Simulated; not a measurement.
# La2Se2Te, r2SCAN +U with spin-orbit coupling: a self-consistent calculation at fixed positions

Program: an electronic-structure code (development build), plane waves with its own PAW datasets. The cell is a known structure type with other elements put in, at an estimated volume. It was generated, and needn't be a real material.

## Input

Lengths are in Å, energies in eV and positions fractional. Keys for the starting density, mixing and convergence are left out.

```yaml
crystal:
  lattice:
    - [4.199176, 0.0, 0.0]
    - [-2.099588, 1.212199, 9.749887]
    - [2.099588, -3.636598, 0.0]
  atoms:
    - { symbol: La, position: [0.39806, 0.19418, 0.39806] }
    - { symbol: La, position: [0.60194, 0.80582, 0.60194] }
    - { symbol: Se, position: [0.2116, 0.6348, 0.2116] }
    - { symbol: Se, position: [0.7884, 0.3652, 0.7884] }
    - { symbol: Te, position: [0.0, 0.0, 0.0] }
kpoints:
  mp_grid: { grid: [5, 2, 5], shift: [0.5, 0.5, 0.5] }
magnetization:
  noncollinear: true
  spin_orbit: true
scf:
  occupations: { method: fermi_dirac, width: 0.0112 }
hamiltonian:
  pseudopotentials: { kind: paw_fr }
  xc: r2scan
  hubbard:
    projectors: all-electron-ortho-atomic
    sites: [{ species: La, l: f, u_eff: 6.17 }]
basis:
  ecutwfc: 500
```

## Result

- Free energy: -30442.2510 eV per cell, -6088.4502 eV per atom (its zero depends on the PAW datasets)
- Energy extrapolated to zero smearing: -30442.2510 eV per cell
- Valence electrons: 70
- k-points at the start of the run: 15
- Spin: spinor wavefunctions, with every site's spin moment under 0.01 μB

Electrons near each atom are the smooth valence density's integral over a sphere (radii in Å: La 1.40, Se 1.40, Te 1.40). The spheres may overlap, only waves up to 11 Å⁻¹ are summed, and the values aren't ionic charges.

| Atom | Electrons |
|---|---|
| La 1 | 8.21 |
| La 2 | 8.21 |
| Se 3 | 15.05 |
| Se 4 | 15.05 |
| Te 5 | 14.50 |

Eigenvalues of the Hubbard occupation matrices (spin and orbital together):

- La 1 4f: 0.00 0.00 0.00 0.00 0.00 0.00 0.01 0.01 0.01 0.01 0.01 0.01 0.01 0.01
- La 2 4f: 0.00 0.00 0.00 0.00 0.00 0.00 0.01 0.01 0.01 0.01 0.01 0.01 0.01 0.01

Long-wave Fourier components of the smooth valence density, as its integral over the cell times exp(-iG·r), in electrons:

| h k l | d, Å | Re | Im |
|---|---|---|---|
| 0 1 0 | 9.750 | 1.29 | 0.00 |
| 0 2 0 | 4.875 | -1.46 | 0.00 |
| 0 0 1 | 3.609 | 8.40 | 0.00 |
| 1 0 0 | 3.609 | 8.40 | 0.00 |
| 1 -1 1 | 3.609 | 8.40 | 0.00 |
| 0 1 -1 | 3.529 | -7.77 | 0.00 |
| 1 0 1 | 3.529 | -7.78 | 0.00 |
| 1 -1 0 | 3.529 | -7.77 | 0.00 |
| 0 1 1 | 3.256 | 15.8 | 0.00 |
| 1 1 0 | 3.256 | 15.8 | 0.00 |
| 1 -2 1 | 3.256 | 15.8 | 0.00 |
| 0 3 0 | 3.250 | 21.3 | 0.00 |
| 1 1 1 | 3.088 | 38.8 | 0.00 |
| 1 -2 0 | 3.088 | 38.8 | 0.00 |

This state isn't known to be the ground state.
